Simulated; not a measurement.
# PdTe2, PBE: a self-consistent calculation at fixed positions

Program: an electronic-structure code (development build), plane waves with its own PAW datasets. The cell is strained, with displaced atoms. It was generated, and needn't be a real material.

## Input

Lengths are in Å, energies in eV and positions fractional. Keys for the starting density, mixing and convergence are left out.

```yaml
crystal:
  lattice:
    - [1.950183, 3.435648, 0.020943]
    - [-1.927337, 3.422458, -0.001115]
    - [0.028027, 0.014545, 5.006593]
  atoms:
    - { symbol: Pd, position: [0.99976, 0.953783, 0.013671] }
    - { symbol: Te, position: [0.328898, 0.320319, 0.278321] }
    - { symbol: Te, position: [0.686425, 0.671198, 0.748293] }
kpoints:
  mp_grid: { grid: [5, 5, 4], shift: [0.0, 0.0, 0.0] }
magnetization:
  spin_polarized: false
scf:
  occupations: { method: fermi_dirac }
  lower_state_search: "off"
hamiltonian:
  pseudopotentials: { kind: paw }
  xc: pbe
basis:
  ecutwfc: 420
```

## Result

- Free energy: -20933.1452 eV per cell, -6977.7151 eV per atom (its zero depends on the PAW datasets)
- Energy extrapolated to zero smearing: -20933.1231 eV per cell
- Valence electrons: 50
- k-points at the start of the run: 51
- Spin: not polarised

Electrons near each atom are the smooth valence density's integral over a sphere (radii in Å: Pd 1.40, Te 1.40). The spheres may overlap, only waves up to 11 Å⁻¹ are summed, and the values aren't ionic charges.

| Atom | Electrons |
|---|---|
| Pd 1 | 17.69 |
| Te 2 | 14.19 |
| Te 3 | 14.21 |

Long-wave Fourier components of the smooth valence density, as its integral over the cell times exp(-iG·r), in electrons:

| h k l | d, Å | Re | Im |
|---|---|---|---|
| 0 0 1 | 5.006 | 12.7 | -1.10 |
| 1 1 0 | 3.429 | -0.40 | 3.95 |
| 1 0 0 | 3.385 | 3.79 | 0.45 |
| 0 1 0 | 3.366 | 2.85 | 3.37 |
| 1 1 1 | 2.837 | 25.8 | 0.73 |
| 1 1 -1 | 2.821 | -2.68 | 3.29 |
| 1 0 1 | 2.821 | -4.03 | 1.07 |
| 0 1 -1 | 2.802 | 26.5 | 5.87 |
| 1 0 -1 | 2.788 | 27.3 | 1.55 |
| 0 1 1 | 2.784 | -4.08 | 3.08 |
| 0 0 2 | 2.503 | -5.52 | 0.89 |
| 1 1 2 | 2.027 | 12.8 | -0.09 |
| 1 0 2 | 2.025 | 14.5 | -2.81 |
| 1 1 -2 | 2.016 | 15.6 | 4.67 |

This state isn't known to be the ground state.
